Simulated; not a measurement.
# K2CuWO6, r2SCAN: a self-consistent calculation at fixed positions

Program: an electronic-structure code (development build), plane waves with its own PAW datasets. The cell is a known structure type with other elements put in, then strained and with its atoms displaced. It was generated, and needn't be a real material.

## Input

Lengths are in Å, energies in eV and positions fractional. Keys for the starting density, mixing and convergence are left out.

```yaml
crystal:
  lattice:
    - [0.176459, 5.517299, -0.144649]
    - [5.46813, 0.176459, 0.114589]
    - [2.733367, 2.959135, -4.230027]
  atoms:
    - { symbol: K, position: [0.80137, 0.284597, 0.448696] }
    - { symbol: K, position: [0.235021, 0.757442, 0.503385] }
    - { symbol: Cu, position: [0.020733, 0.007615, 0.981685] }
    - { symbol: W, position: [0.521428, 0.529762, 0.995193] }
    - { symbol: O, position: [0.244563, 0.293168, 0.973541] }
    - { symbol: O, position: [0.282122, 0.800857, 0.979013] }
    - { symbol: O, position: [0.76438, 0.71118, 0.022844] }
    - { symbol: O, position: [0.716258, 0.211547, 0.999561] }
    - { symbol: O, position: [0.249284, 0.259454, 0.464657] }
    - { symbol: O, position: [0.704256, 0.722763, 0.574354] }
kpoints:
  mp_grid: { grid: [4, 4, 4], shift: [0.0, 0.0, 0.0] }
magnetization:
  spin_polarized: false
scf:
  occupations: { method: gaussian, width: 0.1592 }
  lower_state_search: "off"
hamiltonian:
  pseudopotentials: { kind: paw }
  xc: r2scan
basis:
  ecutwfc: 500
```

## Result

- Free energy: -23523.9442 eV per cell, -2352.3944 eV per atom (its zero depends on the PAW datasets)
- Energy extrapolated to zero smearing: -23523.8907 eV per cell
- Valence electrons: 87
- k-points at the start of the run: 36
- Spin: not polarised

Electrons near each atom are the smooth valence density's integral over a sphere (radii in Å: K 1.40, Cu 1.40, W 1.40, O 0.95). The spheres may overlap, only waves up to 11 Å⁻¹ are summed, and the values aren't ionic charges.

| Atom | Electrons |
|---|---|
| K 1 | 7.95 |
| K 2 | 7.92 |
| Cu 3 | 19.04 |
| W 4 | 13.45 |
| O 5 | 5.55 |
| O 6 | 5.75 |
| O 7 | 5.75 |
| O 8 | 5.63 |
| O 9 | 5.63 |
| O 10 | 5.76 |

Long-wave Fourier components of the smooth valence density, as its integral over the cell times exp(-iG·r), in electrons:

| h k l | d, Å | Re | Im |
|---|---|---|---|
| 1 0 1 | 4.726 | 4.61 | 0.58 |
| 0 1 0 | 4.674 | 4.47 | 1.05 |
| 1 0 0 | 4.494 | 6.21 | -1.38 |
| 0 1 1 | 4.487 | 4.25 | 2.87 |
| 0 0 1 | 4.207 | 23.8 | 2.27 |
| 1 1 1 | 4.008 | 21.5 | -1.02 |
| 1 -1 0 | 3.752 | 21.8 | -0.72 |
| 1 1 2 | 2.913 | 22.0 | 0.80 |
| 1 -1 1 | 2.900 | 21.3 | 1.96 |
| 1 1 0 | 2.892 | 20.2 | -8.60 |
| 2 0 1 | 2.751 | 21.2 | -3.10 |
| 0 2 1 | 2.728 | 22.0 | -2.85 |
| 1 -1 -1 | 2.710 | 20.6 | -5.38 |
| 1 0 2 | 2.556 | 12.7 | 1.01 |

This state isn't known to be the ground state.
